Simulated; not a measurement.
# Al2PSe4, r2SCAN: a self-consistent calculation at fixed positions

Program: an electronic-structure code (development build), plane waves with its own PAW datasets. The cell is a known structure type with other elements put in, at an estimated volume. It was generated, and needn't be a real material.

## Input

Lengths are in Å, energies in eV and positions fractional. Keys for the starting density, mixing and convergence are left out.

```yaml
crystal:
  lattice:
    - [0.0, 5.633643, 0.0]
    - [5.633643, 0.0, 0.0]
    - [2.816822, 2.816822, -5.300046]
  atoms:
    - { symbol: Al, position: [0.75, 0.25, 0.5] }
    - { symbol: P, position: [0.0, 0.0, 0.0] }
    - { symbol: Se, position: [0.403, 0.413, 0.724] }
    - { symbol: Se, position: [0.587, 0.127, 0.276] }
    - { symbol: Se, position: [0.873, 0.863, 0.724] }
    - { symbol: Se, position: [0.137, 0.597, 0.276] }
    - { symbol: Al, position: [0.5, 0.5, 0.0] }
kpoints:
  mp_grid: { grid: [4, 4, 4], shift: [0.0, 0.0, 0.5] }
magnetization:
  spin_polarized: false
scf:
  occupations: { method: fermi_dirac }
  lower_state_search: "off"
hamiltonian:
  pseudopotentials: { kind: paw }
  xc: r2scan
basis:
  ecutwfc: 500
```

## Result

- Free energy: -23755.2256 eV per cell, -3393.6037 eV per atom (its zero depends on the PAW datasets)
- Energy extrapolated to zero smearing: -23755.1727 eV per cell
- Valence electrons: 75
- k-points at the start of the run: 12
- Spin: not polarised

Electrons near each atom are the smooth valence density's integral over a sphere (radii in Å: Al 1.40, P 1.39, Se 1.40). The spheres may overlap, only waves up to 11 Å⁻¹ are summed, and the values aren't ionic charges.

| Atom | Electrons |
|---|---|
| Al 1 | 2.34 |
| P 2 | 4.12 |
| Se 3 | 15.16 |
| Se 4 | 15.16 |
| Se 5 | 15.16 |
| Se 6 | 15.16 |
| Al 7 | 2.43 |

Long-wave Fourier components of the smooth valence density, as its integral over the cell times exp(-iG·r), in electrons:

| h k l | d, Å | Re | Im |
|---|---|---|---|
| 0 0 1 | 5.300 | -5.60 | 0.00 |
| 0 1 1 | 4.975 | -2.68 | 0.19 |
| 1 0 1 | 4.975 | -2.68 | -0.19 |
| 0 1 0 | 4.975 | -2.68 | -0.19 |
| 1 0 0 | 4.975 | -2.68 | 0.19 |
| 1 1 1 | 3.984 | 3.39 | 0.00 |
| 1 -1 0 | 3.984 | 3.39 | 0.00 |
| 1 1 0 | 3.184 | 2.92 | 44.0 |
| 1 1 2 | 3.184 | 2.92 | -44.0 |
| 1 -1 1 | 3.184 | 2.92 | 44.0 |
| 1 -1 -1 | 3.184 | 2.92 | -44.0 |
| 0 1 2 | 2.993 | 5.91 | -1.02 |
| 0 1 -1 | 2.993 | 5.91 | 1.02 |
| 1 0 2 | 2.993 | 5.91 | 1.02 |

This state isn't known to be the ground state.
